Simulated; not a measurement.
# SbFe2Na3O6, r2SCAN: a self-consistent calculation at fixed positions

Program: an electronic-structure code (development build), plane waves with its own PAW datasets. The cell is strained, with displaced atoms. It was generated, and needn't be a real material.

## Input

Lengths are in Å, energies in eV and positions fractional. Keys for the starting density, mixing and convergence are left out.

```yaml
crystal:
  lattice:
    - [2.698324, 4.67308, 0.000873]
    - [2.674257, -4.659172, 0.005825]
    - [1.789574, 0.007536, -5.53417]
  atoms:
    - { symbol: Sb, position: [0.972547, 0.990616, 0.013316] }
    - { symbol: Fe, position: [0.634523, 0.315293, 0.018435] }
    - { symbol: Fe, position: [0.315038, 0.699888, 0.979871] }
    - { symbol: Na, position: [0.492486, 0.501375, 0.528178] }
    - { symbol: Na, position: [0.822988, 0.134466, 0.477258] }
    - { symbol: Na, position: [0.196585, 0.813193, 0.533518] }
    - { symbol: O, position: [0.661062, 0.965595, 0.229817] }
    - { symbol: O, position: [0.095189, 0.387153, 0.79045] }
    - { symbol: O, position: [0.357441, 0.057658, 0.79576] }
    - { symbol: O, position: [0.896724, 0.61099, 0.204867] }
    - { symbol: O, position: [0.735267, 0.735335, 0.803353] }
    - { symbol: O, position: [0.255352, 0.279321, 0.174249] }
kpoints:
  mp_grid: { grid: [4, 4, 3], shift: [0.0, 0.5, 0.0] }
magnetization:
  spin_polarized: false
scf:
  occupations: { method: fermi_dirac }
  lower_state_search: "off"
hamiltonian:
  pseudopotentials: { kind: paw }
  xc: r2scan
basis:
  ecutwfc: 500
```

## Result

- Free energy: -23347.8683 eV per cell, -1945.6557 eV per atom (its zero depends on the PAW datasets)
- Energy extrapolated to zero smearing: -23347.8664 eV per cell
- Valence electrons: 110
- k-points at the start of the run: 24
- Spin: not polarised

Electrons near each atom are the smooth valence density's integral over a sphere (radii in Å: Sb 1.40, Fe 1.40, Na 1.40, O 0.95). The spheres may overlap, only waves up to 11 Å⁻¹ are summed, and the values aren't ionic charges.

| Atom | Electrons |
|---|---|
| Sb 1 | 13.96 |
| Fe 2 | 15.59 |
| Fe 3 | 15.65 |
| Na 4 | 8.53 |
| Na 5 | 8.73 |
| Na 6 | 8.46 |
| O 7 | 5.83 |
| O 8 | 5.72 |
| O 9 | 5.75 |
| O 10 | 5.72 |
| O 11 | 5.69 |
| O 12 | 5.72 |

Long-wave Fourier components of the smooth valence density, as its integral over the cell times exp(-iG·r), in electrons:

| h k l | d, Å | Re | Im |
|---|---|---|---|
| 0 0 1 | 5.536 | 26.6 | 1.27 |
| 1 -1 0 | 4.666 | -0.85 | 1.12 |
| 1 0 0 | 4.493 | -3.16 | -0.54 |
| 0 1 0 | 4.476 | 2.57 | 1.74 |
| 1 0 1 | 4.067 | 9.02 | -3.19 |
| 0 1 1 | 4.051 | -4.88 | -3.34 |
| 1 -1 1 | 3.570 | -1.05 | -5.32 |
| 1 -1 -1 | 3.566 | -1.46 | -4.19 |
| 1 0 -1 | 3.103 | -10.2 | 1.09 |
| 0 1 -1 | 3.099 | 4.50 | 0.88 |
| 0 0 2 | 2.768 | 26.1 | -3.98 |
| 1 0 2 | 2.705 | -6.17 | -1.98 |
| 0 1 2 | 2.700 | -3.33 | 4.13 |
| 2 -1 0 | 2.663 | 7.47 | 13.0 |

This state isn't known to be the ground state.
